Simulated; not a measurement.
# Se6Yb2Nd2, PBE: a self-consistent calculation at fixed positions

Program: an electronic-structure code (development build), plane waves with its own PAW datasets. The cell matches entry 1532902 of the Crystallography Open Database, at 0.960 times its volume per atom.

## Input

Lengths are in Å, energies in eV and positions fractional. Keys for the starting density, mixing and convergence are left out.

```yaml
crystal:
  lattice:
    - [1.97388741, 6.4359138, 0.0]
    - [1.97388741, -6.4359138, 0.0]
    - [0.0, 0.0, -9.72663052]
  atoms:
    - { symbol: Se, position: [0.088, 0.912, 0.75], spin: 0.0 }
    - { symbol: Se, position: [0.912, 0.088, 0.25], spin: 0.0 }
    - { symbol: Yb, position: [0.0, 0.0, 0.0], spin: 1.0 }
    - { symbol: Yb, position: [0.0, 0.0, 0.5], spin: -1.0 }
    - { symbol: Se, position: [0.35551, 0.64449, 0.9366], spin: 0.0 }
    - { symbol: Se, position: [0.64449, 0.35551, 0.4366], spin: 0.0 }
    - { symbol: Se, position: [0.64449, 0.35551, 0.0634], spin: 0.0 }
    - { symbol: Se, position: [0.35551, 0.64449, 0.5634], spin: 0.0 }
    - { symbol: Nd, position: [0.74853, 0.25147, 0.75], spin: 3.0 }
    - { symbol: Nd, position: [0.25147, 0.74853, 0.25], spin: -3.0 }
kpoints:
  mp_grid: { grid: [5, 5, 2], shift: [0.5, 0.5, 0.5] }
magnetization:
  spin_polarized: true
scf:
  occupations: { method: fermi_dirac }
hamiltonian:
  pseudopotentials: { kind: paw }
  xc: pbe
basis:
  ecutwfc: 420
```

## Result

- Free energy: -75083.2194 eV per cell, -7508.3219 eV per atom (its zero depends on the PAW datasets)
- Energy extrapolated to zero smearing: -75082.9726 eV per cell
- Valence electrons: 172
- k-points at the start of the run: 25 (the crystal's symmetry wasn't imposed)
- Spin: collinear
- Total spin moment of the cell: about 0.0 μB

Electrons near each atom are the smooth valence density's integral over a sphere (radii in Å: Se 1.40, Yb 1.40, Nd 1.40). The spheres may overlap, only waves up to 11 Å⁻¹ are summed, and the values aren't ionic charges. The spin moments are the program's own, from other spheres that don't overlap.

| Atom | Electrons | Spin moment, μB |
|---|---|---|
| Se 1 | 15.22 | -0.05 |
| Se 2 | 15.22 | 0.05 |
| Yb 3 | 22.13 | 0.29 |
| Yb 4 | 22.13 | -0.29 |
| Se 5 | 15.12 | -0.01 |
| Se 6 | 15.12 | 0.01 |
| Se 7 | 15.12 | 0.03 |
| Se 8 | 15.12 | -0.03 |
| Nd 9 | 11.49 | 3.04 |
| Nd 10 | 11.49 | -3.04 |

Long-wave Fourier components of the smooth valence density, as its integral over the cell times exp(-iG·r), in electrons:

| h k l | d, Å | Re | Im |
|---|---|---|---|
| 1 -1 0 | 6.436 | 19.3 | 0.00 |
| 1 -1 1 | 5.367 | 4.41 | 0.00 |
| 1 -1 -1 | 5.367 | -4.41 | 0.00 |
| 0 0 2 | 4.863 | 31.2 | 0.00 |
| 1 -1 2 | 3.880 | 34.5 | 0.00 |
| 1 -1 -2 | 3.880 | 34.5 | 0.00 |
| 0 1 0 | 3.774 | 27.1 | 0.00 |
| 1 0 0 | 3.774 | 27.1 | 0.00 |
| 0 1 1 | 3.519 | -11.8 | 0.00 |
| 0 1 -1 | 3.519 | 11.8 | 0.01 |
| 1 0 1 | 3.519 | 11.8 | 0.00 |
| 1 0 -1 | 3.519 | -11.8 | -0.01 |
| 2 -2 0 | 3.218 | -5.65 | 0.00 |
| 2 -2 1 | 3.055 | 25.3 | 0.00 |

This state isn't known to be the ground state. An open f shell has many self-consistent states, and a run often ends in a higher one.
